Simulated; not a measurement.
# Y4Cd4, a composed functional: a self-consistent calculation at fixed positions

Program: an electronic-structure code (development build), plane waves with its own PAW datasets. The cell is strained, with displaced atoms. It was generated, and needn't be a real material.

## Input

Lengths are in Å, energies in eV and positions fractional. Keys for the starting density, mixing and convergence are left out.

```yaml
crystal:
  lattice:
    - [3.738133, 3.814946, -3.740067]
    - [-3.758465, 3.742463, 3.647251]
    - [3.82677, -0.056574, 3.77213]
  atoms:
    - { symbol: "Y", position: [0.241019, 0.191228, 0.500057] }
    - { symbol: "Y", position: [0.75327, 0.750456, 0.506805] }
    - { symbol: "Y", position: [0.57591, 0.091229, 0.025365] }
    - { symbol: "Y", position: [0.056991, 0.494033, 0.052014] }
    - { symbol: Cd, position: [0.997697, 0.021656, 0.004727] }
    - { symbol: Cd, position: [0.50183, 0.501736, 0.027821] }
    - { symbol: Cd, position: [0.740419, 0.266841, 0.492249] }
    - { symbol: Cd, position: [0.257941, 0.785027, 0.492857] }
kpoints:
  mp_grid: { grid: [3, 3, 4], shift: [0.5, 0.5, 0.0] }
magnetization:
  spin_polarized: false
scf:
  occupations: { method: gaussian, width: 0.0101 }
  lower_state_search: "off"
hamiltonian:
  pseudopotentials: { kind: paw }
  xc: { exchange: rpbe, correlation: lyp }
basis:
  ecutwfc: 420
```

## Result

- Free energy: -48455.4493 eV per cell, -6056.9312 eV per atom (its zero depends on the PAW datasets)
- Energy extrapolated to zero smearing: -48455.4490 eV per cell
- Valence electrons: 124
- k-points at the start of the run: 19
- Spin: not polarised

Electrons near each atom are the smooth valence density's integral over a sphere (radii in Å: Y 1.40, Cd 1.40). The spheres may overlap, only waves up to 11 Å⁻¹ are summed, and the values aren't ionic charges.

| Atom | Electrons |
|---|---|
| Y 1 | 8.92 |
| Y 2 | 8.80 |
| Y 3 | 8.93 |
| Y 4 | 8.87 |
| Cd 5 | 18.90 |
| Cd 6 | 18.88 |
| Cd 7 | 18.92 |
| Cd 8 | 18.90 |

Long-wave Fourier components of the smooth valence density, as the integral over the cell of the density times exp(-iG·r), in electrons:

| h k l | d, Å | Re | Im |
|---|---|---|---|
| 1 0 0 | 6.178 | -0.88 | 1.42 |
| 0 1 0 | 6.097 | 3.69 | -7.15 |
| 0 0 1 | 5.372 | -0.76 | -8.88 |
| 1 -1 0 | 5.261 | 0.55 | -3.54 |
| 0 1 -1 | 4.083 | -3.99 | -9.76 |
| 1 0 -1 | 4.071 | 1.98 | 0.06 |
| 1 0 1 | 4.036 | 1.02 | 2.57 |
| 0 1 1 | 3.980 | -6.09 | -2.57 |
| 1 -1 1 | 3.787 | 36.4 | 13.0 |
| 1 1 0 | 3.778 | 39.0 | -1.82 |
| 1 -1 -1 | 3.731 | 35.2 | 9.80 |
| 2 -1 0 | 3.199 | 1.19 | 4.62 |
| 1 -2 0 | 3.165 | 1.89 | -3.66 |
| 1 1 -1 | 3.122 | 2.06 | 13.0 |

This state isn't known to be the ground state.
